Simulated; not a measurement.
# Sr2Cu2, a composed functional: a self-consistent calculation at fixed positions

Program: an electronic-structure code (development build), plane waves with its own PAW datasets. The cell is a known structure type with other elements put in, at an estimated volume. It was generated, and needn't be a real material.

## Input

Lengths are in Å, energies in eV and positions fractional. Keys for the starting density, mixing and convergence are left out.

```yaml
crystal:
  lattice:
    - [4.620739, 0.0, 0.0]
    - [2.310369, -5.50853, 0.0]
    - [0.0, 0.0, -4.124971]
  atoms:
    - { symbol: Sr, position: [0.132, 0.736, 0.75] }
    - { symbol: Sr, position: [0.868, 0.264, 0.25] }
    - { symbol: Cu, position: [0.422, 0.156, 0.75], spin: 1.0 }
    - { symbol: Cu, position: [0.578, 0.844, 0.25], spin: 1.0 }
kpoints:
  mp_grid: { grid: [3, 2, 3], shift: [0, 0, 0] }
magnetization:
  spin_polarized: true
scf:
  occupations: { method: fermi_dirac }
hamiltonian:
  pseudopotentials: { kind: paw }
  xc:
    exchange: pbe
    correlation: pbe
    exx: { coeff: 0.197, omega: 0.251 }
basis:
  ecutwfc: 420
```

## Result

The hybrid ran on the mesh above. Its free energy and density were then corrected to a 4×3×5 mesh, by adding the change that a PBE run showed between the two meshes.

- Free energy: -20341.0637 eV per cell, -5085.2659 eV per atom (its zero depends on the PAW datasets)
- Valence electrons: 58
- k-points at the start of the run: 8
- Spin: collinear, with every site's spin moment under 0.01 μB

Electrons near each atom are the smooth valence density's integral over a sphere (radii in Å: Sr 1.40, Cu 1.40). The spheres may overlap, only waves up to 11 Å⁻¹ are summed, and the values aren't ionic charges.

| Atom | Electrons |
|---|---|
| Sr 1 | 8.10 |
| Sr 2 | 8.10 |
| Cu 3 | 18.41 |
| Cu 4 | 18.41 |

Long-wave Fourier components of the smooth valence density, as the integral over the cell of the density times exp(-iG·r), in electrons:

| h k l | d, Å | Re | Im |
|---|---|---|---|
| 0 1 0 | 5.508 | 18.1 | 0.00 |
| 1 0 0 | 4.261 | -20.6 | 0.00 |
| 1 1 0 | 4.261 | -20.6 | 0.00 |
| 0 1 1 | 3.302 | 15.2 | 0.00 |
| 0 1 -1 | 3.302 | -15.2 | 0.00 |
| 1 0 1 | 2.964 | 20.4 | 0.00 |
| 1 0 -1 | 2.964 | -20.4 | 0.00 |
| 1 1 1 | 2.964 | -20.4 | 0.00 |
| 1 1 -1 | 2.964 | 20.4 | 0.00 |
| 1 2 0 | 2.875 | -9.79 | 0.00 |
| 1 -1 0 | 2.875 | -9.79 | 0.00 |
| 0 2 0 | 2.754 | -18.9 | 0.00 |
| 1 2 1 | 2.359 | -29.4 | 0.00 |
| 1 2 -1 | 2.359 | 29.4 | 0.00 |

This state isn't known to be the ground state.
